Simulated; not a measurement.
# Cl6Br2SbI3, a composed functional: a self-consistent calculation at fixed positions

Program: an electronic-structure code (development build), plane waves with its own PAW datasets. The cell is a known structure type with other elements put in, at an estimated volume, with no exact symmetry. It was generated, and needn't be a real material.

## Input

Lengths are in Å, energies in eV and positions fractional. Keys for the starting density, mixing and convergence are left out.

```yaml
crystal:
  lattice:
    - [6.99520465, -0.0051971, 6.749e-05]
    - [1.08671808, 6.99393534, -0.01150635]
    - [0.92790189, 0.11329046, 7.47813371]
  atoms:
    - { symbol: Cl, position: [0.720009, 0.68689, 0.444116] }
    - { symbol: Cl, position: [0.281196, 0.313758, 0.552378] }
    - { symbol: Cl, position: [0.84126, 0.226832, 0.493923] }
    - { symbol: Cl, position: [0.156138, 0.771781, 0.502701] }
    - { symbol: Br, position: [0.493982, 0.24024, 0.908819] }
    - { symbol: Br, position: [0.51796, 0.753928, 0.090802] }
    - { symbol: Sb, position: [0.008402, 0.503705, 0.502192] }
    - { symbol: I, position: [0.656023, 0.233911, 0.156519] }
    - { symbol: I, position: [0.338277, 0.769843, 0.82619] }
    - { symbol: I, position: [0.985721, 0.99461, 0.00421] }
    - { symbol: Cl, position: [0.104623, 0.48246, 0.206972] }
    - { symbol: Cl, position: [0.902214, 0.525444, 0.79818] }
kpoints:
  mp_grid: { grid: [3, 3, 3], shift: [0.0, 0.0, 0.0] }
magnetization:
  spin_polarized: false
scf:
  occupations: { method: fermi_dirac }
  lower_state_search: "off"
hamiltonian:
  pseudopotentials: { kind: paw }
  xc:
    exchange: { pbe: { weight: 1.0, kappa: 0.814, mu: 0.1116 } }
    correlation: { pbe: { weight: 1.0, beta: 0.0511 } }
total_charge: -2
basis:
  ecutwfc: 420
```

## Result

- Free energy: -40439.0353 eV per cell, -3369.9196 eV per atom (its zero depends on the PAW datasets)
- Energy extrapolated to zero smearing: -40438.8949 eV per cell
- Valence electrons: 124
- k-points at the start of the run: 14
- Spin: not polarised

Electrons near each atom are the smooth valence density's integral over a sphere (radii in Å: Cl 1.28, Br 1.40, Sb 1.40, I 1.40). The spheres may overlap, only waves up to 11 Å⁻¹ are summed, and the values aren't ionic charges.

| Atom | Electrons |
|---|---|
| Cl 1 | 6.31 |
| Cl 2 | 6.36 |
| Cl 3 | 6.26 |
| Cl 4 | 6.32 |
| Br 5 | 6.24 |
| Br 6 | 6.12 |
| Sb 7 | 13.80 |
| I 8 | 15.23 |
| I 9 | 15.14 |
| I 10 | 15.16 |
| Cl 11 | 6.35 |
| Cl 12 | 6.33 |

Long-wave Fourier components of the smooth valence density, as its integral over the cell times exp(-iG·r), in electrons:

| h k l | d, Å | Re | Im |
|---|---|---|---|
| 0 0 1 | 7.478 | 6.99 | 0.31 |
| 0 1 0 | 6.994 | -9.39 | 1.22 |
| 1 0 0 | 6.863 | 14.5 | 0.69 |
| 1 0 1 | 5.388 | 2.02 | 2.94 |
| 1 1 0 | 5.314 | 13.3 | 3.34 |
| 0 1 1 | 5.143 | 10.9 | -0.86 |
| 0 1 -1 | 5.074 | 43.4 | -0.95 |
| 1 0 -1 | 4.780 | -32.6 | 3.24 |
| 1 -1 0 | 4.568 | -26.4 | 0.40 |
| 1 1 1 | 4.559 | 42.0 | 1.55 |
| 1 1 -1 | 4.135 | 17.0 | 1.26 |
| 1 -1 1 | 4.027 | 9.51 | -2.16 |
| 1 -1 -1 | 3.781 | 7.48 | 1.07 |
| 0 0 2 | 3.739 | 22.2 | -1.55 |

This state isn't known to be the ground state.
